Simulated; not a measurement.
# Sm2Pt4, PBE +U: a self-consistent calculation at fixed positions

Program: an electronic-structure code (development build), plane waves with its own PAW datasets. The cell is strained, with displaced atoms. It was generated, and needn't be a real material.

## Input

Lengths are in Å, energies in eV and positions fractional. Keys for the starting density, mixing and convergence are left out.

```yaml
crystal:
  lattice:
    - [0.031397, 3.917266, 3.765]
    - [3.989084, -0.052447, 3.848844]
    - [3.959589, 3.971615, -0.022951]
  atoms:
    - { symbol: Sm, position: [0.981708, 0.963706, 0.015975], spin: 5.0 }
    - { symbol: Sm, position: [0.281555, 0.237022, 0.284413], spin: 5.0 }
    - { symbol: Pt, position: [0.618234, 0.644435, 0.588025] }
    - { symbol: Pt, position: [0.105247, 0.599097, 0.653147] }
    - { symbol: Pt, position: [0.612966, 0.635198, 0.122752] }
    - { symbol: Pt, position: [0.642498, 0.130513, 0.569935] }
kpoints:
  mp_grid: { grid: [4, 4, 4], shift: [0.0, 0.0, 0.0] }
magnetization:
  spin_polarized: true
scf:
  occupations: { method: fermi_dirac }
hamiltonian:
  pseudopotentials: { kind: paw }
  xc: pbe
  hubbard:
    projectors: all-electron-ortho-atomic
    sites: [{ species: Sm, l: f, u_eff: 5.66 }]
basis:
  ecutwfc: 420
```

## Result

- Free energy: -66584.6268 eV per cell, -11097.4378 eV per atom (its zero depends on the PAW datasets)
- Energy extrapolated to zero smearing: -66584.5731 eV per cell
- Valence electrons: 104
- k-points at the start of the run: 36
- Spin: collinear
- Total spin moment of the cell: about 12.1 μB

Electrons near each atom are the smooth valence density's integral over a sphere (radii in Å: Sm 1.40, Pt 1.40). The spheres may overlap, only waves up to 11 Å⁻¹ are summed, and the values aren't ionic charges. The spin moments are the program's own, from other spheres that don't overlap.

| Atom | Electrons | Spin moment, μB |
|---|---|---|
| Sm 1 | 13.94 | 5.83 |
| Sm 2 | 13.96 | 5.80 |
| Pt 3 | 17.07 | -0.04 |
| Pt 4 | 17.02 | -0.04 |
| Pt 5 | 17.06 | -0.04 |
| Pt 6 | 17.04 | -0.04 |

Long-wave Fourier components of the smooth valence density, as its integral over the cell times exp(-iG·r), in electrons:

| h k l | d, Å | Re | Im |
|---|---|---|---|
| 0 1 0 | 4.584 | -7.56 | 10.8 |
| 0 0 1 | 4.537 | -13.8 | 2.52 |
| 1 1 1 | 4.502 | -2.78 | -7.86 |
| 1 0 0 | 4.453 | -9.51 | 11.0 |
| 1 0 1 | 3.970 | 7.23 | 5.41 |
| 0 1 1 | 3.958 | -2.15 | 2.29 |
| 1 1 0 | 3.817 | -3.29 | 4.24 |
| 1 1 2 | 2.804 | 14.4 | -2.78 |
| 1 -1 0 | 2.802 | 15.8 | 1.02 |
| 0 1 -1 | 2.790 | 15.1 | 9.49 |
| 1 2 1 | 2.769 | 14.8 | 2.01 |
| 1 0 -1 | 2.726 | 15.0 | -7.89 |
| 2 1 1 | 2.714 | 14.6 | -3.55 |
| 1 -1 1 | 2.406 | 14.5 | -20.7 |

This state isn't known to be the ground state. An open f shell has many self-consistent states, and a run often ends in a higher one.
